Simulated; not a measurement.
# CuNiSb2, PBEsol with spin-orbit coupling: a self-consistent calculation at fixed positions

Program: an electronic-structure code (development build), plane waves with its own PAW datasets. The cell is strained, with displaced atoms. It was generated, and needn't be a real material.

## Input

Lengths are in Å, energies in eV and positions fractional. Keys for the starting density, mixing and convergence are left out.

```yaml
crystal:
  lattice:
    - [4.084219, 0.00023, 0.00015]
    - [-2.04191, 3.537076, 0.000589]
    - [0.000191, 0.000972, 5.181029]
  atoms:
    - { symbol: Cu, position: [0.981383, 0.019636, 0.984064], spin: 1, spin_axis: [4.0e-05, 0.00019, 1.0] }
    - { symbol: Ni, position: [0.999378, 0.982009, 0.488822], spin: 2, spin_axis: [4.0e-05, 0.00019, 1.0] }
    - { symbol: Sb, position: [0.338592, 0.669149, 0.263963] }
    - { symbol: Sb, position: [0.682145, 0.303325, 0.730032] }
kpoints:
  mp_grid: { grid: [5, 5, 4], shift: [0.0, 0.0, 0.0] }
magnetization:
  noncollinear: true
  spin_orbit: true
scf:
  occupations: { method: fermi_dirac }
hamiltonian:
  pseudopotentials: { kind: paw_fr }
  xc: pbesol
basis:
  ecutwfc: 420
```

## Result

- Free energy: -25215.8090 eV per cell, -6303.9523 eV per atom (its zero depends on the PAW datasets)
- Energy extrapolated to zero smearing: -25215.7893 eV per cell
- Valence electrons: 67
- k-points at the start of the run: 100
- Spin: spinor wavefunctions, with every site's spin moment under 0.01 μB

Electrons near each atom are the smooth valence density's integral over a sphere (radii in Å: Cu 1.40, Ni 1.38, Sb 1.40). The spheres may overlap, only waves up to 11 Å⁻¹ are summed, and the values aren't ionic charges.

| Atom | Electrons |
|---|---|
| Cu 1 | 18.67 |
| Ni 2 | 17.81 |
| Sb 3 | 13.13 |
| Sb 4 | 13.14 |

Long-wave Fourier components of the smooth valence density, as the integral over the cell of the density times exp(-iG·r), in electrons:

| h k l | d, Å | Re | Im |
|---|---|---|---|
| 0 0 1 | 5.181 | -1.70 | 0.53 |
| 1 0 0 | 3.537 | 20.6 | 2.50 |
| 0 1 0 | 3.537 | 21.8 | -0.98 |
| 1 -1 0 | 3.537 | 17.6 | 3.97 |
| 0 1 1 | 2.922 | 17.5 | -1.07 |
| 1 0 1 | 2.922 | -13.7 | 2.77 |
| 1 -1 -1 | 2.921 | -11.3 | 6.54 |
| 1 0 -1 | 2.921 | 16.9 | -0.20 |
| 1 -1 1 | 2.921 | 14.7 | 3.41 |
| 0 1 -1 | 2.921 | -14.3 | -4.79 |
| 0 0 2 | 2.591 | 10.5 | 3.89 |
| 0 1 2 | 2.090 | 24.7 | 3.95 |
| 1 0 2 | 2.090 | 29.8 | 5.03 |
| 1 -1 -2 | 2.090 | 31.4 | -3.94 |

This state isn't known to be the ground state.
